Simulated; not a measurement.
# TePr, LDA: a self-consistent calculation at fixed positions

Program: an electronic-structure code (development build), plane waves with its own PAW datasets. The cell is a known structure type with other elements put in, at an estimated volume. It was generated, and needn't be a real material.

## Input

Lengths are in Å, energies in eV and positions fractional. Keys for the starting density, mixing and convergence are left out.

```yaml
crystal:
  lattice:
    - [0.0, 3.170762, 3.170762]
    - [3.170762, 0.0, 3.170762]
    - [3.170762, 3.170762, 0.0]
  atoms:
    - { symbol: Te, position: [0.0, 0.0, 0.0] }
    - { symbol: Pr, position: [0.5, 0.5, 0.5] }
kpoints:
  mp_grid: { grid: [5, 5, 5], shift: [0.0, 0.0, 0.0] }
magnetization:
  spin_polarized: false
scf:
  occupations: { method: cold, width: 0.0355 }
  lower_state_search: "off"
hamiltonian:
  pseudopotentials: { kind: paw }
  xc: lda
basis:
  ecutwfc: 420
```

## Result

- Free energy: -13581.4393 eV per cell, -6790.7197 eV per atom (its zero depends on the PAW datasets)
- Energy extrapolated to zero smearing: -13581.4369 eV per cell
- Valence electrons: 29
- k-points at the start of the run: 10
- Spin: not polarised

Electrons near each atom are the smooth valence density's integral over a sphere (radii in Å: Te 1.40, Pr 1.40). The spheres may overlap, only waves up to 11 Å⁻¹ are summed, and the values aren't ionic charges.

| Atom | Electrons |
|---|---|
| Te 1 | 14.27 |
| Pr 2 | 10.43 |

Long-wave Fourier components of the smooth valence density, as its integral over the cell times exp(-iG·r), in electrons:

| h k l | d, Å | Re | Im |
|---|---|---|---|
| 0 0 1 | 3.661 | 3.86 | 0.00 |
| 0 1 0 | 3.661 | 3.86 | 0.00 |
| 1 0 0 | 3.661 | 3.86 | 0.00 |
| 1 1 1 | 3.661 | 3.86 | 0.00 |
| 0 1 1 | 3.171 | 15.9 | 0.00 |
| 1 0 1 | 3.171 | 15.9 | 0.00 |
| 1 1 0 | 3.171 | 15.9 | 0.00 |
| 0 1 -1 | 2.242 | 10.3 | 0.00 |
| 1 0 -1 | 2.242 | 10.3 | 0.00 |
| 1 1 2 | 2.242 | 10.3 | 0.00 |
| 1 2 1 | 2.242 | 10.3 | 0.00 |
| 1 -1 0 | 2.242 | 10.3 | 0.00 |
| 2 1 1 | 2.242 | 10.3 | 0.00 |
| 1 1 -1 | 1.912 | 3.41 | 0.00 |

This state isn't known to be the ground state.
